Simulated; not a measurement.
# F2PtRb2, a composed functional: a self-consistent calculation at fixed positions

Program: an electronic-structure code (development build), plane waves with its own PAW datasets. The cell is a known structure type with other elements put in, then strained and with its atoms displaced. It was generated, and needn't be a real material.

## Input

Lengths are in Å, energies in eV and positions fractional. Keys for the starting density, mixing and convergence are left out.

```yaml
crystal:
  lattice:
    - [5.575664, -0.021717, 0.002392]
    - [-2.806639, 4.867924, 0.087159]
    - [0.002328, 0.099281, 5.342343]
  atoms:
    - { symbol: F, position: [0.012378, 0.002304, 0.369833] }
    - { symbol: F, position: [0.017411, 0.969382, 0.614023] }
    - { symbol: Pt, position: [0.015388, 0.010148, 0.038958] }
    - { symbol: Rb, position: [0.343001, 0.683403, 0.28451] }
    - { symbol: Rb, position: [0.66794, 0.332771, 0.743859] }
kpoints:
  mp_grid: { grid: [4, 4, 4], shift: [0.0, 0.5, 0.0] }
magnetization:
  spin_polarized: false
scf:
  occupations: { method: fermi_dirac }
  lower_state_search: "off"
hamiltonian:
  pseudopotentials: { kind: paw }
  xc: { exchange: r2scan, correlation: pbesol }
basis:
  ecutwfc: 500
```

## Result

- Free energy: -20734.1664 eV per cell, -4146.8333 eV per atom (its zero depends on the PAW datasets)
- Energy extrapolated to zero smearing: -20734.1466 eV per cell
- Valence electrons: 50
- k-points at the start of the run: 32
- Spin: not polarised

Electrons near each atom are the smooth valence density's integral over a sphere (radii in Å: F 0.96, Pt 1.40, Rb 1.40). The spheres may overlap, only waves up to 11 Å⁻¹ are summed, and the values aren't ionic charges.

| Atom | Electrons |
|---|---|
| F 1 | 7.27 |
| F 2 | 7.06 |
| Pt 3 | 17.40 |
| Rb 4 | 7.47 |
| Rb 5 | 7.46 |

Long-wave Fourier components of the smooth valence density, as its integral over the cell times exp(-iG·r), in electrons:

| h k l | d, Å | Re | Im |
|---|---|---|---|
| 0 0 1 | 5.340 | 4.25 | -3.94 |
| 0 1 0 | 4.854 | 21.7 | 0.44 |
| 1 -1 0 | 4.851 | 20.6 | -2.90 |
| 1 0 0 | 4.819 | 20.8 | -2.38 |
| 0 1 1 | 3.659 | 12.7 | -6.49 |
| 1 -1 -1 | 3.622 | -4.54 | 3.93 |
| 1 0 1 | 3.612 | -4.14 | -2.82 |
| 1 -1 1 | 3.560 | 14.1 | -3.03 |
| 1 0 -1 | 3.544 | 13.2 | 3.47 |
| 0 1 -1 | 3.528 | -3.36 | 1.53 |
| 1 -2 0 | 2.808 | 27.4 | -1.90 |
| 1 1 0 | 2.789 | 27.7 | -2.29 |
| 2 -1 0 | 2.788 | 27.3 | -4.22 |
| 0 0 2 | 2.670 | 2.27 | -3.46 |

This state isn't known to be the ground state.
